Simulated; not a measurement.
# Sb2Zr4Cu, PBE: a self-consistent calculation at fixed positions

Program: an electronic-structure code (development build), plane waves with its own PAW datasets. The system is an isolated atom, molecule or cluster in a periodic box.

## Input

Lengths are in Å, energies in eV and positions fractional. Keys for the starting density, mixing and convergence are left out.

```yaml
crystal:
  lattice:
    - [15.100903, 0.0, 0.0]
    - [0.0, 15.100903, 0.0]
    - [0.0, 0.0, 15.100903]
  atoms:
    - { symbol: Sb, position: [0.5, 0.5, 0.5] }
    - { symbol: Zr, position: [0.5, 0.372891825, 0.647848953] }
    - { symbol: Cu, position: [0.627108175, 0.372891825, 0.5] }
    - { symbol: Zr, position: [0.5, 0.627108175, 0.647848953] }
    - { symbol: Zr, position: [0.372891825, 0.5, 0.352151047] }
    - { symbol: Sb, position: [0.627108175, 0.5, 0.715180544] }
    - { symbol: Zr, position: [0.627108175, 0.5, 0.352151047] }
kpoints:
  mp_grid: { grid: [1, 1, 1], shift: [0.0, 0.0, 0.0] }
magnetization:
  spin_polarized: false
scf:
  occupations: { method: gaussian, width: 0.1409 }
  lower_state_search: "off"
hamiltonian:
  pseudopotentials: { kind: paw }
  xc: pbe
total_charge: -1
basis:
  ecutwfc: 420
```

## Result

- Free energy: -36313.3646 eV per cell, -5187.6235 eV per atom (its zero depends on the PAW datasets)
- Energy extrapolated to zero smearing: -36313.2159 eV per cell
- Valence electrons: 98
- k-points at the start of the run: 1
- Spin: not polarised

Electrons near each atom are the smooth valence density's integral over a sphere (radii in Å: Sb 1.40, Zr 1.40, Cu 1.40). The spheres may overlap, only waves up to 11 Å⁻¹ are summed, and the values aren't ionic charges.

| Atom | Electrons |
|---|---|
| Sb 1 | 13.20 |
| Zr 2 | 9.84 |
| Cu 3 | 18.18 |
| Zr 4 | 9.83 |
| Zr 5 | 9.76 |
| Sb 6 | 13.07 |
| Zr 7 | 9.76 |

Long-wave Fourier components of the smooth valence density, as its integral over the cell times exp(-iG·r), in electrons:

| h k l | d, Å | Re | Im |
|---|---|---|---|
| 0 0 1 | 15.101 | -64.6 | 14.4 |
| 0 1 0 | 15.101 | -82.3 | -13.5 |
| 1 0 0 | 15.101 | -77.7 | 24.2 |
| 0 1 1 | 10.678 | 53.2 | 4.65 |
| 0 1 -1 | 10.678 | 53.3 | 22.1 |
| 1 0 1 | 10.678 | 42.0 | -30.7 |
| 1 0 -1 | 10.678 | 62.4 | -0.54 |
| 1 1 0 | 10.678 | 74.5 | -10.3 |
| 1 -1 0 | 10.678 | 55.2 | -28.9 |
| 1 1 1 | 8.719 | -42.7 | 11.7 |
| 1 1 -1 | 8.719 | -62.5 | -7.42 |
| 1 -1 1 | 8.719 | -23.7 | 30.1 |
| 1 -1 -1 | 8.719 | -43.4 | 11.0 |
| 0 0 2 | 7.551 | 7.65 | -5.59 |

This state isn't known to be the ground state.
